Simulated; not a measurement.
# BaNd2CoO5, LDA: a self-consistent calculation at fixed positions

Program: an electronic-structure code (development build), plane waves with its own PAW datasets. The cell is a known structure type with other elements put in, then strained and with its atoms displaced. It was generated, and needn't be a real material.

## Input

Lengths are in Å, energies in eV and positions fractional. Keys for the starting density, mixing and convergence are left out.

```yaml
crystal:
  lattice:
    - [-0.119515, 5.868034, 0.024691]
    - [3.670161, -0.076694, -0.050095]
    - [1.852708, 2.871194, -5.882466]
  atoms:
    - { symbol: Ba, position: [0.002689, 0.999407, 0.994437] }
    - { symbol: Nd, position: [0.716255, 0.202063, 0.571295] }
    - { symbol: Nd, position: [0.299393, 0.806432, 0.398237] }
    - { symbol: Co, position: [0.488982, 0.478849, 0.00775] }
    - { symbol: O, position: [0.485295, 0.013707, 0.002679] }
    - { symbol: O, position: [0.116878, 0.331724, 0.298498] }
    - { symbol: O, position: [0.598457, 0.351271, 0.280413] }
    - { symbol: O, position: [0.892282, 0.67946, 0.698119] }
    - { symbol: O, position: [0.39975, 0.643345, 0.714902] }
kpoints:
  mp_grid: { grid: [4, 5, 3], shift: [0.0, 0.0, 0.0] }
magnetization:
  spin_polarized: false
scf:
  occupations: { method: tetrahedron }
  lower_state_search: "off"
hamiltonian:
  pseudopotentials: { kind: paw }
  xc: lda
basis:
  ecutwfc: 420
```

## Result

- Free energy: -27914.3383 eV per cell, -3101.5931 eV per atom (its zero depends on the PAW datasets)
- Valence electrons: 85
- k-points at the start of the run: 31
- Spin: not polarised

Electrons near each atom are the smooth valence density's integral over a sphere (radii in Å: Ba 1.40, Nd 1.40, Co 1.39, O 0.95). The spheres may overlap, only waves up to 11 Å⁻¹ are summed, and the values aren't ionic charges.

| Atom | Electrons |
|---|---|
| Ba 1 | 7.37 |
| Nd 2 | 11.72 |
| Nd 3 | 11.75 |
| Co 4 | 17.44 |
| O 5 | 5.77 |
| O 6 | 5.65 |
| O 7 | 5.63 |
| O 8 | 5.59 |
| O 9 | 5.59 |

Long-wave Fourier components of the smooth valence density, as its integral over the cell times exp(-iG·r), in electrons:

| h k l | d, Å | Re | Im |
|---|---|---|---|
| 0 0 1 | 5.868 | 3.61 | -2.46 |
| 1 0 0 | 5.262 | -19.9 | -1.70 |
| 1 0 1 | 5.230 | -21.1 | -0.54 |
| 0 1 1 | 3.527 | -14.1 | -1.30 |
| 0 1 0 | 3.474 | -9.53 | -2.22 |
| 1 0 -1 | 3.266 | -3.55 | -3.91 |
| 1 0 2 | 3.243 | -0.64 | 2.02 |
| 1 -1 0 | 3.168 | 0.36 | -1.41 |
| 1 1 1 | 3.053 | -1.85 | 1.85 |
| 0 0 2 | 2.934 | 10.6 | -0.38 |
| 2 0 1 | 2.932 | 15.1 | 2.01 |
| 1 -1 -1 | 2.820 | 21.5 | -2.65 |
| 1 -1 1 | 2.757 | 19.2 | -1.19 |
| 1 1 2 | 2.729 | 20.5 | 1.91 |

This state isn't known to be the ground state.
